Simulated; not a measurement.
# Cd2Mg2Fe3Pd, r2SCAN: a self-consistent calculation at fixed positions

Program: an electronic-structure code (development build), plane waves with its own PAW datasets. The cell is a stack of two films. It was generated, and needn't be a real material.

## Input

Lengths are in Å, energies in eV and positions fractional. Keys for the starting density, mixing and convergence are left out.

```yaml
crystal:
  lattice:
    - [6.463865, -0.017257, 0.00512]
    - [0.009593, -3.589282, 0.000217]
    - [0.005652, -0.000432, 7.08997]
  atoms:
    - { symbol: Cd, position: [0.914501, 0.20959, 0.423605], spin: 0.0 }
    - { symbol: Cd, position: [0.485046, 0.205867, 0.39731], spin: 0.0 }
    - { symbol: Mg, position: [0.17341, 0.713158, 0.189244], spin: 0.0 }
    - { symbol: Mg, position: [0.733967, 0.723705, 0.089943], spin: 0.0 }
    - { symbol: Fe, position: [0.784585, 0.75018, 0.648736], spin: 4.0 }
    - { symbol: Fe, position: [0.562834, 0.305412, 0.846271], spin: 4.0 }
    - { symbol: Fe, position: [0.260482, 0.767487, 0.634872], spin: 4.0 }
    - { symbol: Pd, position: [0.028588, 0.28771, 0.814565], spin: 1.0 }
kpoints:
  mp_grid: { grid: [3, 5, 3], shift: [0.5, 0.0, 0.5] }
magnetization:
  spin_polarized: true
scf:
  occupations: { method: fermi_dirac }
hamiltonian:
  pseudopotentials: { kind: paw }
  xc: r2scan
basis:
  ecutwfc: 500
```

## Result

- Free energy: -40829.2127 eV per cell, -5103.6516 eV per atom (its zero depends on the PAW datasets)
- Energy extrapolated to zero smearing: -40829.1410 eV per cell
- Valence electrons: 126
- k-points at the start of the run: 23
- Spin: collinear
- Total spin moment of the cell: about 9.6 μB

Electrons near each atom are the smooth valence density's integral over a sphere (radii in Å: Cd 1.40, Mg 1.40, Fe 1.40, Pd 1.40). The spheres may overlap, only waves up to 11 Å⁻¹ are summed, and the values aren't ionic charges. The spin moments are the program's own, from other spheres that don't overlap.

| Atom | Electrons | Spin moment, μB |
|---|---|---|
| Cd 1 | 18.93 | 0.00 |
| Cd 2 | 18.77 | -0.02 |
| Mg 3 | 8.76 | 0.00 |
| Mg 4 | 8.86 | -0.03 |
| Fe 5 | 15.34 | 3.10 |
| Fe 6 | 15.05 | 3.17 |
| Fe 7 | 15.02 | 3.32 |
| Pd 8 | 17.21 | 0.31 |

Long-wave Fourier components of the smooth valence density, as its integral over the cell times exp(-iG·r), in electrons:

| h k l | d, Å | Re | Im |
|---|---|---|---|
| 0 0 1 | 7.090 | -23.6 | 17.7 |
| 1 0 0 | 6.464 | 5.45 | 11.0 |
| 1 0 1 | 4.780 | -3.09 | 6.10 |
| 1 0 -1 | 4.773 | 0.61 | -4.12 |
| 0 1 0 | 3.589 | -1.14 | -13.7 |
| 0 0 2 | 3.545 | -8.21 | 11.5 |
| 2 0 0 | 3.232 | 6.70 | 1.40 |
| 0 1 1 | 3.202 | -14.4 | -0.94 |
| 0 1 -1 | 3.202 | -9.89 | 12.6 |
| 1 1 0 | 3.145 | 6.39 | 3.91 |
| 1 -1 0 | 3.131 | -7.63 | -5.12 |
| 1 0 2 | 3.110 | -10.4 | 1.11 |
| 1 0 -2 | 3.106 | 1.02 | 17.5 |
| 2 0 1 | 2.942 | 5.04 | -29.2 |

This state isn't known to be the ground state.
